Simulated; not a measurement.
# TlSc2AsI3, HSE06: a self-consistent calculation at fixed positions

Program: an electronic-structure code (development build), plane waves with its own PAW datasets. The cell is a crystal's, with a point defect. It was generated, and needn't be a real material.

## Input

Lengths are in Å, energies in eV and positions fractional. Keys for the starting density, mixing and convergence are left out.

```yaml
crystal:
  lattice:
    - [6.179495, -0.012533, 0.004791]
    - [-0.012533, 6.178436, -0.004483]
    - [0.004791, -0.004483, 6.163044]
  atoms:
    - { symbol: Tl, position: [0.9903, 0.994064, 0.993678] }
    - { symbol: Sc, position: [0.994096, 0.501238, 0.491946] }
    - { symbol: Sc, position: [0.479707, 0.008895, 0.49538] }
    - { symbol: As, position: [0.265325, 0.259194, 0.229621] }
    - { symbol: I, position: [0.295252, 0.75626, 0.784721] }
    - { symbol: I, position: [0.712414, 0.747015, 0.207196] }
    - { symbol: I, position: [0.723972, 0.261086, 0.761704] }
kpoints:
  mp_grid: { grid: [2, 2, 2], shift: [0, 0, 0] }
magnetization:
  spin_polarized: false
scf:
  occupations: { method: fermi_dirac }
hamiltonian:
  pseudopotentials: { kind: paw }
  xc: hse06
basis:
  ecutwfc: 420
```

## Result

The hybrid ran on the mesh above. Its free energy and density were then corrected to a 3×3×3 mesh, by adding the change that a PBE run showed between the two meshes.

- Free energy: -43130.7225 eV per cell, -6161.5318 eV per atom (its zero depends on the PAW datasets)
- Valence electrons: 101
- k-points at the start of the run: 8
- Spin: not polarised

Electrons near each atom are the smooth valence density's integral over a sphere (radii in Å: Tl 1.40, Sc 1.40, As 1.40, I 1.40). The spheres may overlap, only waves up to 11 Å⁻¹ are summed, and the values aren't ionic charges.

| Atom | Electrons |
|---|---|
| Tl 1 | 11.56 |
| Sc 2 | 9.33 |
| Sc 3 | 9.56 |
| As 4 | 14.02 |
| I 5 | 15.24 |
| I 6 | 15.24 |
| I 7 | 15.25 |

Long-wave Fourier components of the smooth valence density, as its integral over the cell times exp(-iG·r), in electrons:

| h k l | d, Å | Re | Im |
|---|---|---|---|
| 1 0 0 | 6.179 | -0.40 | 0.94 |
| 0 1 0 | 6.178 | 9.42 | 1.06 |
| 0 0 1 | 6.163 | 2.35 | 1.00 |
| 1 -1 0 | 4.378 | -6.54 | 0.91 |
| 1 0 1 | 4.367 | 6.77 | -0.03 |
| 0 1 -1 | 4.367 | 8.76 | 3.41 |
| 1 0 -1 | 4.360 | 8.19 | 2.75 |
| 1 1 0 | 4.360 | -6.10 | -4.24 |
| 0 1 1 | 4.360 | 9.67 | 5.64 |
| 1 -1 1 | 3.573 | 25.2 | -40.5 |
| 1 -1 -1 | 3.566 | 21.5 | 46.0 |
| 1 1 1 | 3.560 | 22.4 | 45.2 |
| 1 1 -1 | 3.559 | 19.7 | -44.5 |
| 2 0 0 | 3.090 | -18.2 | 2.49 |

This state isn't known to be the ground state.
